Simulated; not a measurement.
# Ti2O2Cl2, HSE06: a self-consistent calculation at fixed positions

Program: an electronic-structure code (development build), plane waves with its own PAW datasets. The cell is a known structure type with other elements put in, at an estimated volume. It was generated, and needn't be a real material.

## Input

Lengths are in Å, energies in eV and positions fractional. Keys for the starting density, mixing and convergence are left out.

```yaml
crystal:
  lattice:
    - [3.609157, 0.0, 0.0]
    - [0.0, 3.599187, 0.0]
    - [0.0, 0.0, 7.647025]
  atoms:
    - { symbol: Ti, position: [0.0, 0.5, 0.07], spin: 1.0 }
    - { symbol: Ti, position: [0.5, 0.0, 0.93], spin: 1.0 }
    - { symbol: O, position: [0.0, 0.0, 0.94] }
    - { symbol: O, position: [0.5, 0.5, 0.06] }
    - { symbol: Cl, position: [0.0, 0.0, 0.3] }
    - { symbol: Cl, position: [0.5, 0.5, 0.7] }
kpoints:
  mp_grid: { grid: [5, 5, 3], shift: [0, 0, 0] }
magnetization:
  spin_polarized: true
scf:
  occupations: { method: fermi_dirac, width: 0.0262 }
hamiltonian:
  pseudopotentials: { kind: paw }
  xc: hse06
basis:
  ecutwfc: 420
```

## Result

- Free energy: -8300.3969 eV per cell, -1383.3995 eV per atom (its zero depends on the PAW datasets)
- Energy extrapolated to zero smearing: -8300.3964 eV per cell
- Valence electrons: 50
- k-points at the start of the run: 18
- Spin: collinear
- Total spin moment of the cell: about 1.6 μB

Electrons near each atom are the smooth valence density's integral over a sphere (radii in Å: Ti 1.40, O 0.95, Cl 1.28). The spheres may overlap, only waves up to 11 Å⁻¹ are summed, and the values aren't ionic charges. The spin moments are the program's own, from other spheres that don't overlap.

| Atom | Electrons | Spin moment, μB |
|---|---|---|
| Ti 1 | 12.09 | 0.36 |
| Ti 2 | 12.19 | 0.60 |
| O 3 | 5.99 | -0.01 |
| O 4 | 5.97 | -0.02 |
| Cl 5 | 6.25 | 0.01 |
| Cl 6 | 6.26 | 0.00 |

Long-wave Fourier components of the smooth valence density, as its integral over the cell times exp(-iG·r), in electrons:

| h k l | d, Å | Re | Im |
|---|---|---|---|
| 0 0 1 | 7.647 | 26.3 | 0.02 |
| 0 0 2 | 3.824 | 10.7 | -0.03 |
| 1 0 0 | 3.609 | -0.19 | 0.00 |
| 0 1 0 | 3.599 | 0.08 | 0.00 |
| 1 0 1 | 3.264 | -0.12 | -10.5 |
| 1 0 -1 | 3.264 | -0.12 | 10.5 |
| 0 1 1 | 3.256 | 0.05 | 2.47 |
| 0 1 -1 | 3.256 | 0.05 | -2.47 |
| 1 0 2 | 2.625 | -0.04 | -1.24 |
| 1 0 -2 | 2.625 | -0.04 | 1.24 |
| 0 1 2 | 2.621 | 0.01 | 18.8 |
| 0 1 -2 | 2.621 | 0.01 | -18.8 |
| 0 0 3 | 2.549 | 10.9 | -0.04 |
| 1 1 0 | 2.549 | 0.80 | 0.00 |

This state isn't known to be the ground state. A hybrid can settle in a wrong state on a partly filled d or f shell, so these values are doubtful.
